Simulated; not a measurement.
# Ag6Sb4Rb2, r2SCAN: a self-consistent calculation at fixed positions

Program: an electronic-structure code (development build), plane waves with its own PAW datasets. The cell is a known structure type with other elements put in, at an estimated volume. It was generated, and needn't be a real material.

## Input

Lengths are in Å, energies in eV and positions fractional. Keys for the starting density, mixing and convergence are left out.

```yaml
crystal:
  lattice:
    - [0.0, 4.575359, 0.0]
    - [8.693876, -2.28768, 0.0]
    - [3.554589, 0.0, -8.357854]
  atoms:
    - { symbol: Ag, position: [0.6925, 0.385, 0.542] }
    - { symbol: Ag, position: [0.3075, 0.615, 0.458] }
    - { symbol: Sb, position: [0.5204, 0.0408, 0.7735] }
    - { symbol: Sb, position: [0.4796, 0.9592, 0.2265] }
    - { symbol: Sb, position: [0.2018, 0.4036, 0.2991] }
    - { symbol: Sb, position: [0.7982, 0.5964, 0.7009] }
    - { symbol: Ag, position: [0.0622, 0.1244, 0.5922] }
    - { symbol: Ag, position: [0.9378, 0.8756, 0.4078] }
    - { symbol: Rb, position: [0.1347, 0.2694, 0.9535] }
    - { symbol: Rb, position: [0.8653, 0.7306, 0.0465] }
    - { symbol: Ag, position: [0.5878, 0.1756, 0.3745] }
    - { symbol: Ag, position: [0.4122, 0.8244, 0.6255] }
kpoints:
  mp_grid: { grid: [4, 3, 2], shift: [0.5, 0.5, 0.5] }
magnetization:
  spin_polarized: false
scf:
  occupations: { method: fermi_dirac }
  lower_state_search: "off"
hamiltonian:
  pseudopotentials: { kind: paw }
  xc: r2scan
basis:
  ecutwfc: 500
```

## Result

- Free energy: -78177.6522 eV per cell, -6514.8043 eV per atom (its zero depends on the PAW datasets)
- Energy extrapolated to zero smearing: -78177.5507 eV per cell
- Valence electrons: 192
- k-points at the start of the run: 12
- Spin: not polarised

Electrons near each atom are the smooth valence density's integral over a sphere (radii in Å: Ag 1.40, Sb 1.40, Rb 1.40). The spheres may overlap, only waves up to 11 Å⁻¹ are summed, and the values aren't ionic charges.

| Atom | Electrons |
|---|---|
| Ag 1 | 18.07 |
| Ag 2 | 18.07 |
| Sb 3 | 13.13 |
| Sb 4 | 13.13 |
| Sb 5 | 13.08 |
| Sb 6 | 13.08 |
| Ag 7 | 18.09 |
| Ag 8 | 18.09 |
| Rb 9 | 7.47 |
| Rb 10 | 7.47 |
| Ag 11 | 18.08 |
| Ag 12 | 18.08 |

Long-wave Fourier components of the smooth valence density, as its integral over the cell times exp(-iG·r), in electrons:

| h k l | d, Å | Re | Im |
|---|---|---|---|
| 0 0 1 | 8.358 | -79.0 | 0.00 |
| 0 1 0 | 8.000 | 16.7 | 0.00 |
| 0 1 1 | 7.406 | -3.91 | 0.00 |
| 0 1 -1 | 4.900 | 7.69 | 0.00 |
| 0 1 2 | 4.496 | -5.41 | 0.00 |
| 1 -1 0 | 4.399 | -16.7 | 0.00 |
| 1 0 0 | 4.399 | -16.7 | 0.00 |
| 0 2 1 | 4.327 | 20.1 | 0.00 |
| 0 0 2 | 4.179 | 8.21 | 0.00 |
| 1 -1 -1 | 4.078 | -3.25 | 0.00 |
| 1 0 1 | 4.078 | -3.25 | 0.00 |
| 0 2 0 | 4.000 | 2.00 | 0.00 |
| 1 0 -1 | 3.731 | 16.2 | 0.00 |
| 1 -1 1 | 3.731 | 16.2 | 0.00 |

This state isn't known to be the ground state.
